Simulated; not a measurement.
# Li2GeTeO6, a composed functional: a self-consistent calculation at fixed positions

Program: an electronic-structure code (development build), plane waves with its own PAW datasets. The cell matches entry 7710433 of the Crystallography Open Database, at 1.028 times its volume per atom.

## Input

Lengths are in Å, energies in eV and positions fractional. Keys for the starting density, mixing and convergence are left out.

```yaml
crystal:
  lattice:
    - [2.520806, 4.366162, 0.0]
    - [-2.520806, 4.366162, 0.0]
    - [0.0, -2.910774, 4.821955]
  atoms:
    - { symbol: Li, position: [0.30167, 0.30167, 0.90501] }
    - { symbol: Li, position: [0.03233, 0.03233, 0.09699] }
    - { symbol: Ge, position: [0.50701, 0.50701, 0.52103] }
    - { symbol: Te, position: [0.82695, 0.82695, 0.48085] }
    - { symbol: O, position: [0.873, 0.617, 0.725] }
    - { symbol: O, position: [0.235, 0.873, 0.725] }
    - { symbol: O, position: [0.617, 0.235, 0.725] }
    - { symbol: O, position: [0.103, 0.455, 0.275] }
    - { symbol: O, position: [0.717, 0.103, 0.275] }
    - { symbol: O, position: [0.455, 0.717, 0.275] }
kpoints:
  mp_grid: { grid: [3, 3, 2], shift: [0, 0, 0] }
magnetization:
  spin_polarized: false
scf:
  occupations: { method: gaussian, width: 0.0216 }
hamiltonian:
  pseudopotentials: { kind: paw }
  xc: { exchange: pbesol, correlation: pbesol, exx: { coeff: 0.344 } }
basis:
  ecutwfc: 420
```

## Result

The hybrid ran on the mesh above. Its free energy and density were then corrected to a 4×4×4 mesh, by adding the change that a PBEsol run showed between the two meshes.

- Free energy: -14996.9897 eV per cell, -1499.6990 eV per atom (its zero depends on the PAW datasets)
- Valence electrons: 72
- k-points at the start of the run: 10
- Spin: not polarised

Electrons near each atom are the smooth valence density's integral over a sphere (radii in Å: Li 1.40, Ge 1.40, Te 1.40, O 0.95). The spheres may overlap, only waves up to 11 Å⁻¹ are summed, and the values aren't ionic charges.

| Atom | Electrons |
|---|---|
| Li 1 | 2.97 |
| Li 2 | 3.04 |
| Ge 3 | 14.26 |
| Te 4 | 15.25 |
| O 5 | 5.79 |
| O 6 | 5.79 |
| O 7 | 5.79 |
| O 8 | 5.80 |
| O 9 | 5.80 |
| O 10 | 5.80 |

Long-wave Fourier components of the smooth valence density, as its integral over the cell times exp(-iG·r), in electrons:

| h k l | d, Å | Re | Im |
|---|---|---|---|
| 0 0 1 | 4.822 | -24.9 | 0.05 |
| 1 1 -1 | 4.180 | -5.89 | -10.6 |
| 0 1 0 | 4.180 | -5.89 | 10.6 |
| 1 0 0 | 4.180 | -5.89 | 10.6 |
| 0 1 -1 | 3.738 | 6.35 | -10.7 |
| 1 1 0 | 3.738 | 6.35 | 10.7 |
| 1 0 -1 | 3.738 | 6.35 | -10.7 |
| 1 1 -2 | 2.785 | 6.58 | 11.1 |
| 0 1 1 | 2.785 | 6.58 | -11.1 |
| 1 0 1 | 2.785 | 6.58 | -11.1 |
| 1 2 -1 | 2.521 | 8.43 | 0.09 |
| 1 -1 0 | 2.521 | 8.43 | 0.09 |
| 2 1 -1 | 2.521 | 8.43 | -0.09 |
| 1 1 1 | 2.412 | -3.22 | -3.88 |

This state isn't known to be the ground state.
